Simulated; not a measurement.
# AlNa3F6ScAs, r2SCAN: a self-consistent calculation at fixed positions

Program: an electronic-structure code (development build), plane waves with its own PAW datasets. The cell is a stack of two films. It was generated, and needn't be a real material.

## Input

Lengths are in Å, energies in eV and positions fractional. Keys for the starting density, mixing and convergence are left out.

```yaml
crystal:
  lattice:
    - [4.709036, 0.000393, -0.002107]
    - [-2.352596, 4.078024, -0.000423]
    - [-0.004282, -0.003462, 9.555164]
  atoms:
    - { symbol: Al, position: [0.799467, 0.522182, 0.413477] }
    - { symbol: Na, position: [0.482227, 0.871303, 0.089065] }
    - { symbol: Na, position: [0.145002, 0.194374, 0.251681] }
    - { symbol: Na, position: [0.473724, 0.854324, 0.584735] }
    - { symbol: F, position: [0.947267, 0.37273, 0.561218] }
    - { symbol: F, position: [0.660107, 0.663217, 0.274679] }
    - { symbol: F, position: [0.971664, 0.828626, 0.559994] }
    - { symbol: F, position: [0.640031, 0.204161, 0.274288] }
    - { symbol: F, position: [0.112195, 0.68415, 0.272226] }
    - { symbol: F, position: [0.504841, 0.366435, 0.559565] }
    - { symbol: Sc, position: [0.757554, 0.479105, 0.775074] }
    - { symbol: As, position: [0.090445, 0.152631, 0.881443] }
kpoints:
  mp_grid: { grid: [5, 5, 2], shift: [0.0, 0.0, 0.0] }
magnetization:
  spin_polarized: false
scf:
  occupations: { method: fermi_dirac }
  lower_state_search: "off"
hamiltonian:
  pseudopotentials: { kind: paw }
  xc: r2scan
basis:
  ecutwfc: 500
```

## Result

- Free energy: -16882.5439 eV per cell, -1406.8787 eV per atom (its zero depends on the PAW datasets)
- Energy extrapolated to zero smearing: -16882.5437 eV per cell
- Valence electrons: 98
- k-points at the start of the run: 26
- Spin: not polarised

Electrons near each atom are the smooth valence density's integral over a sphere (radii in Å: Al 1.40, Na 1.40, F 0.96, Sc 1.40, As 1.40). The spheres may overlap, only waves up to 11 Å⁻¹ are summed, and the values aren't ionic charges.

| Atom | Electrons |
|---|---|
| Al 1 | 4.26 |
| Na 2 | 8.27 |
| Na 3 | 8.34 |
| Na 4 | 8.34 |
| F 5 | 6.82 |
| F 6 | 6.84 |
| F 7 | 6.80 |
| F 8 | 6.81 |
| F 9 | 6.81 |
| F 10 | 6.82 |
| Sc 11 | 9.22 |
| As 12 | 14.01 |

Long-wave Fourier components of the smooth valence density, as its integral over the cell times exp(-iG·r), in electrons:

| h k l | d, Å | Re | Im |
|---|---|---|---|
| 0 0 1 | 9.555 | -12.3 | -3.12 |
| 0 0 2 | 4.778 | -11.4 | -4.62 |
| 1 0 0 | 4.079 | 4.03 | 3.56 |
| 0 1 0 | 4.078 | 1.01 | -5.02 |
| 1 -1 0 | 4.077 | 2.80 | -3.73 |
| 1 0 -1 | 3.753 | 5.60 | -14.9 |
| 0 1 -1 | 3.752 | 3.57 | -1.79 |
| 1 -1 -1 | 3.751 | 2.70 | 4.07 |
| 1 0 1 | 3.750 | -1.23 | -0.32 |
| 0 1 1 | 3.750 | 17.2 | -8.26 |
| 1 -1 1 | 3.749 | 9.39 | 14.7 |
| 0 0 3 | 3.185 | -9.62 | 40.1 |
| 1 0 -2 | 3.104 | -5.81 | -21.1 |
| 0 1 -2 | 3.103 | -6.37 | 6.18 |

This state isn't known to be the ground state.
